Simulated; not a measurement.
# CaI2Sn2, r2SCAN: a self-consistent calculation at fixed positions

Program: an electronic-structure code (development build), plane waves with its own PAW datasets. The cell is a known structure type with other elements put in, at an estimated volume. It was generated, and needn't be a real material.

## Input

Lengths are in Å, energies in eV and positions fractional. Keys for the starting density, mixing and convergence are left out.

```yaml
crystal:
  lattice:
    - [2.535353, 4.391359, 0.0]
    - [-2.535353, 4.391359, 0.0]
    - [0.0, 0.0, 8.330444]
  atoms:
    - { symbol: Ca, position: [0.0, 0.0, 0.0] }
    - { symbol: I, position: [0.3333, 0.3334, 0.6342] }
    - { symbol: I, position: [0.6667, 0.6666, 0.3658] }
    - { symbol: Sn, position: [0.3333, 0.3334, 0.2507] }
    - { symbol: Sn, position: [0.6667, 0.6666, 0.7493] }
kpoints:
  mp_grid: { grid: [4, 4, 2], shift: [0.0, 0.0, 0.0] }
magnetization:
  spin_polarized: false
scf:
  occupations: { method: fermi_dirac }
  lower_state_search: "off"
hamiltonian:
  pseudopotentials: { kind: paw }
  xc: r2scan
basis:
  ecutwfc: 500
```

## Result

- Free energy: -28953.9002 eV per cell, -5790.7800 eV per atom (its zero depends on the PAW datasets)
- Energy extrapolated to zero smearing: -28953.8439 eV per cell
- Valence electrons: 72
- k-points at the start of the run: 14
- Spin: not polarised

Electrons near each atom are the smooth valence density's integral over a sphere (radii in Å: Ca 1.40, I 1.40, Sn 1.40). The spheres may overlap, only waves up to 11 Å⁻¹ are summed, and the values aren't ionic charges.

| Atom | Electrons |
|---|---|
| Ca 1 | 8.25 |
| I 2 | 15.09 |
| I 3 | 15.09 |
| Sn 4 | 12.11 |
| Sn 5 | 12.11 |

Long-wave Fourier components of the smooth valence density, as its integral over the cell times exp(-iG·r), in electrons:

| h k l | d, Å | Re | Im |
|---|---|---|---|
| 0 0 1 | 8.330 | -12.0 | 0.00 |
| 0 1 0 | 4.391 | -16.5 | 0.00 |
| 1 0 0 | 4.391 | -16.5 | 0.00 |
| 1 1 0 | 4.391 | -16.5 | 0.00 |
| 0 0 2 | 4.165 | -16.3 | 0.00 |
| 0 1 1 | 3.885 | 13.4 | 0.00 |
| 0 1 -1 | 3.885 | 15.9 | 0.00 |
| 1 0 1 | 3.885 | 13.4 | 0.00 |
| 1 0 -1 | 3.885 | 15.9 | 0.00 |
| 1 1 1 | 3.885 | 15.9 | 0.00 |
| 1 1 -1 | 3.885 | 13.4 | 0.00 |
| 0 1 2 | 3.022 | -2.47 | 0.00 |
| 0 1 -2 | 3.022 | 32.3 | 0.00 |
| 1 0 2 | 3.022 | -2.49 | 0.00 |

This state isn't known to be the ground state.
